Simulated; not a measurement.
# Sn4F10O2, PBE: a self-consistent calculation at fixed positions

Program: an electronic-structure code (development build), plane waves with its own PAW datasets. The cell is a slab in vacuum. It was generated, and needn't be a real material.

## Input

Lengths are in Å, energies in eV and positions fractional. Keys for the starting density, mixing and convergence are left out.

```yaml
crystal:
  lattice:
    - [8.942908, 0.0, 0.0]
    - [-0.888486, -8.00602, 0.0]
    - [0.0, 0.0, 19.67310566]
  atoms:
    - { symbol: Sn, position: [0.734297, 0.768262, 0.51888521] }
    - { symbol: Sn, position: [0.50601, 0.485896, 0.56793807] }
    - { symbol: Sn, position: [0.122051, 0.6229, 0.54690707] }
    - { symbol: Sn, position: [0.361779, 0.050567, 0.46341813] }
    - { symbol: F, position: [0.89483, 0.633216, 0.54427908] }
    - { symbol: F, position: [0.347816, 0.630724, 0.53989911] }
    - { symbol: F, position: [0.140187, 0.84772, 0.50331902] }
    - { symbol: F, position: [0.577516, 0.256149, 0.43206193] }
    - { symbol: F, position: [0.845163, 0.809131, 0.43815897] }
    - { symbol: F, position: [0.388255, 0.306627, 0.52646552] }
    - { symbol: F, position: [0.881866, 0.287094, 0.49744294] }
    - { symbol: F, position: [0.858438, 0.954238, 0.56004057] }
    - { symbol: F, position: [0.589347, 0.923363, 0.49422478] }
    - { symbol: F, position: [0.133772, 0.17899, 0.44285755] }
    - { symbol: O, position: [0.620108, 0.564749, 0.48514907] }
    - { symbol: O, position: [0.104584, 0.527074, 0.45452988] }
kpoints:
  mp_grid: { grid: [2, 3, 1], shift: [0.5, 0.5, 0.0] }
magnetization:
  spin_polarized: true
scf:
  occupations: { method: fermi_dirac }
hamiltonian:
  pseudopotentials: { kind: paw }
  xc: pbe
efield:
  axis: 3
  dipole_correction: true
  amplitude: 0.01
basis:
  ecutwfc: 420
```

## Result

- Free energy: -33303.1577 eV per cell, -2081.4474 eV per atom (its zero depends on the PAW datasets)
- Energy extrapolated to zero smearing: -33303.0134 eV per cell
- Valence electrons: 138
- k-points at the start of the run: 3
- Spin: collinear
- Total spin moment of the cell: about 3.9 μB

Electrons near each atom are the smooth valence density's integral over a sphere (radii in Å: Sn 1.40, F 0.96, O 0.95). The spheres may overlap, only waves up to 11 Å⁻¹ are summed, and the values aren't ionic charges. The spin moments are the program's own, from other spheres that don't overlap.

| Atom | Electrons | Spin moment, μB |
|---|---|---|
| Sn 1 | 13.09 | 0.00 |
| Sn 2 | 12.68 | 0.01 |
| Sn 3 | 12.53 | 0.07 |
| Sn 4 | 11.74 | 0.04 |
| F 5 | 6.78 | 0.06 |
| F 6 | 6.77 | 0.07 |
| F 7 | 6.68 | 0.08 |
| F 8 | 6.48 | 0.36 |
| F 9 | 6.73 | 0.02 |
| F 10 | 6.76 | 0.02 |
| F 11 | 6.34 | 0.76 |
| F 12 | 6.67 | 0.01 |
| F 13 | 6.71 | 0.02 |
| F 14 | 6.47 | 0.38 |
| O 15 | 5.62 | 0.11 |
| O 16 | 5.29 | 1.06 |

Long-wave Fourier components of the smooth valence density, as its integral over the cell times exp(-iG·r), in electrons:

| h k l | d, Å | Re | Im |
|---|---|---|---|
| 0 0 1 | 19.673 | -131 | 4.80 |
| 0 0 2 | 9.837 | 113 | -8.61 |
| 1 0 0 | 8.888 | -5.85 | 1.79 |
| 1 0 1 | 8.100 | 4.45 | -2.65 |
| 1 0 -1 | 8.100 | 6.15 | -0.73 |
| 0 1 0 | 8.006 | -10.7 | 20.2 |
| 0 1 1 | 7.415 | 0.72 | -30.1 |
| 0 1 -1 | 7.415 | 18.3 | -9.54 |
| 1 0 2 | 6.595 | -2.25 | 2.82 |
| 1 0 -2 | 6.595 | -5.59 | 0.08 |
| 0 0 3 | 6.558 | -86.4 | 10.9 |
| 1 -1 0 | 6.304 | 16.6 | -11.3 |
| 0 1 2 | 6.209 | 9.77 | 37.2 |
| 0 1 -2 | 6.209 | -22.7 | 0.05 |

This state isn't known to be the ground state.
